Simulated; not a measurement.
# Ir4Sn8, PBE: a self-consistent calculation at fixed positions

Program: an electronic-structure code (development build), plane waves with its own PAW datasets. The cell is a known structure type with other elements put in, then strained and with its atoms displaced. It was generated, and needn't be a real material.

## Input

Lengths are in Å, energies in eV and positions fractional. Keys for the starting density, mixing and convergence are left out.

```yaml
crystal:
  lattice:
    - [0.110682, 5.449659, 4.045457]
    - [0.067534, -5.536545, 4.162431]
    - [6.432596, 0.06807, -3.967004]
  atoms:
    - { symbol: Ir, position: [0.68094, 0.654364, 0.303299] }
    - { symbol: Ir, position: [0.30437, 0.362033, 0.705346] }
    - { symbol: Ir, position: [0.113192, 0.560428, 0.199422] }
    - { symbol: Ir, position: [0.368739, 0.949422, 0.782501] }
    - { symbol: Sn, position: [0.69614, 0.295553, 0.921992] }
    - { symbol: Sn, position: [0.350947, 0.707924, 0.030083] }
    - { symbol: Sn, position: [0.514644, 0.589438, 0.507291] }
    - { symbol: Sn, position: [0.09557, 0.963066, 0.478541] }
    - { symbol: Sn, position: [0.878995, 0.554981, 0.738146] }
    - { symbol: Sn, position: [0.797887, 0.121779, 0.251464] }
    - { symbol: Sn, position: [0.895472, 0.087127, 0.795734] }
    - { symbol: Sn, position: [0.295886, 0.112759, 0.266032] }
kpoints:
  mp_grid: { grid: [3, 3, 3], shift: [0.0, 0.5, 0.5] }
magnetization:
  spin_polarized: false
scf:
  occupations: { method: fermi_dirac }
  lower_state_search: "off"
hamiltonian:
  pseudopotentials: { kind: paw }
  xc: pbe
basis:
  ecutwfc: 420
```

## Result

- Free energy: -95925.7640 eV per cell, -7993.8137 eV per atom (its zero depends on the PAW datasets)
- Energy extrapolated to zero smearing: -95925.6304 eV per cell
- Valence electrons: 180
- k-points at the start of the run: 14
- Spin: not polarised

Electrons near each atom are the smooth valence density's integral over a sphere (radii in Å: Ir 1.40, Sn 1.40). The spheres may overlap, only waves up to 11 Å⁻¹ are summed, and the values aren't ionic charges.

| Atom | Electrons |
|---|---|
| Ir 1 | 16.06 |
| Ir 2 | 15.87 |
| Ir 3 | 15.82 |
| Ir 4 | 15.91 |
| Sn 5 | 12.68 |
| Sn 6 | 12.42 |
| Sn 7 | 12.65 |
| Sn 8 | 12.66 |
| Sn 9 | 12.20 |
| Sn 10 | 12.10 |
| Sn 11 | 12.27 |
| Sn 12 | 12.21 |

Long-wave Fourier components of the smooth valence density, as its integral over the cell times exp(-iG·r), in electrons:

| h k l | d, Å | Re | Im |
|---|---|---|---|
| 0 0 1 | 6.517 | -1.69 | 2.60 |
| 0 1 0 | 5.989 | -6.02 | 2.04 |
| 1 0 0 | 5.913 | -4.86 | -9.61 |
| 0 1 -1 | 5.847 | -17.3 | -10.8 |
| 1 0 -1 | 5.732 | -5.43 | 6.96 |
| 1 -1 0 | 5.492 | 1.49 | -0.39 |
| 1 -1 1 | 4.217 | -35.6 | 5.42 |
| 1 -1 -1 | 4.182 | -48.7 | 12.9 |
| 1 1 -1 | 4.101 | 3.68 | 7.06 |
| 0 1 1 | 3.686 | 12.8 | -2.96 |
| 1 0 1 | 3.680 | 2.72 | -1.41 |
| 0 1 -2 | 3.587 | -9.98 | -2.80 |
| 1 0 -2 | 3.550 | 8.31 | 1.77 |
| 1 1 0 | 3.540 | 12.9 | -15.2 |

This state isn't known to be the ground state.
